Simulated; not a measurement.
# BI3, r2SCAN: a self-consistent calculation at fixed positions

Program: an electronic-structure code (development build), plane waves with its own PAW datasets. The system is an isolated atom, molecule or cluster in a periodic box.

## Input

Lengths are in Å, energies in eV and positions fractional. Keys for the starting density, mixing and convergence are left out.

```yaml
crystal:
  lattice:
    - [14.46149, 0.0, 0.0]
    - [0.0, 14.806706, 0.0]
    - [0.0, 0.0, 15.525126]
  atoms:
    - { symbol: B, position: [0.483002871, 0.492505244, 0.519588555] }
    - { symbol: I, position: [0.450692947, 0.479552907, 0.384192949] }
    - { symbol: I, position: [0.412450154, 0.402833946, 0.615807051] }
    - { symbol: I, position: [0.587549846, 0.597166054, 0.563044628] }
kpoints:
  mp_grid: { grid: [1, 1, 1], shift: [0.0, 0.0, 0.0] }
magnetization:
  spin_polarized: false
scf:
  occupations: { method: fermi_dirac, width: 0.0111 }
  lower_state_search: "off"
hamiltonian:
  pseudopotentials: { kind: paw }
  xc: r2scan
basis:
  ecutwfc: 500
```

## Result

- Free energy: -22740.4941 eV per cell, -5685.1235 eV per atom (its zero depends on the PAW datasets)
- Energy extrapolated to zero smearing: -22740.4941 eV per cell
- Valence electrons: 54
- k-points at the start of the run: 1
- Spin: not polarised

Electrons near each atom are the smooth valence density's integral over a sphere (radii in Å: B 1.15, I 1.40). The spheres may overlap, only waves up to 11 Å⁻¹ are summed, and the values aren't ionic charges.

| Atom | Electrons |
|---|---|
| B 1 | 2.50 |
| I 2 | 15.12 |
| I 3 | 15.08 |
| I 4 | 15.07 |

Long-wave Fourier components of the smooth valence density, as its integral over the cell times exp(-iG·r), in electrons:

| h k l | d, Å | Re | Im |
|---|---|---|---|
| 0 0 1 | 15.525 | -43.0 | 6.77 |
| 0 1 0 | 14.807 | -46.5 | -2.24 |
| 1 0 0 | 14.461 | -46.8 | -5.33 |
| 0 1 1 | 10.715 | 38.1 | -3.58 |
| 0 1 -1 | 10.715 | 35.6 | 3.71 |
| 1 0 1 | 10.582 | 36.4 | -2.11 |
| 1 0 -1 | 10.582 | 38.1 | 7.12 |
| 1 1 0 | 10.346 | 30.2 | 7.21 |
| 1 -1 0 | 10.346 | 50.8 | 3.07 |
| 1 1 1 | 8.609 | -23.4 | -5.32 |
| 1 1 -1 | 8.609 | -24.1 | -0.39 |
| 1 -1 1 | 8.609 | -38.4 | 4.10 |
| 1 -1 -1 | 8.609 | -42.6 | -9.00 |
| 0 0 2 | 7.763 | 17.0 | -11.6 |

This state isn't known to be the ground state.
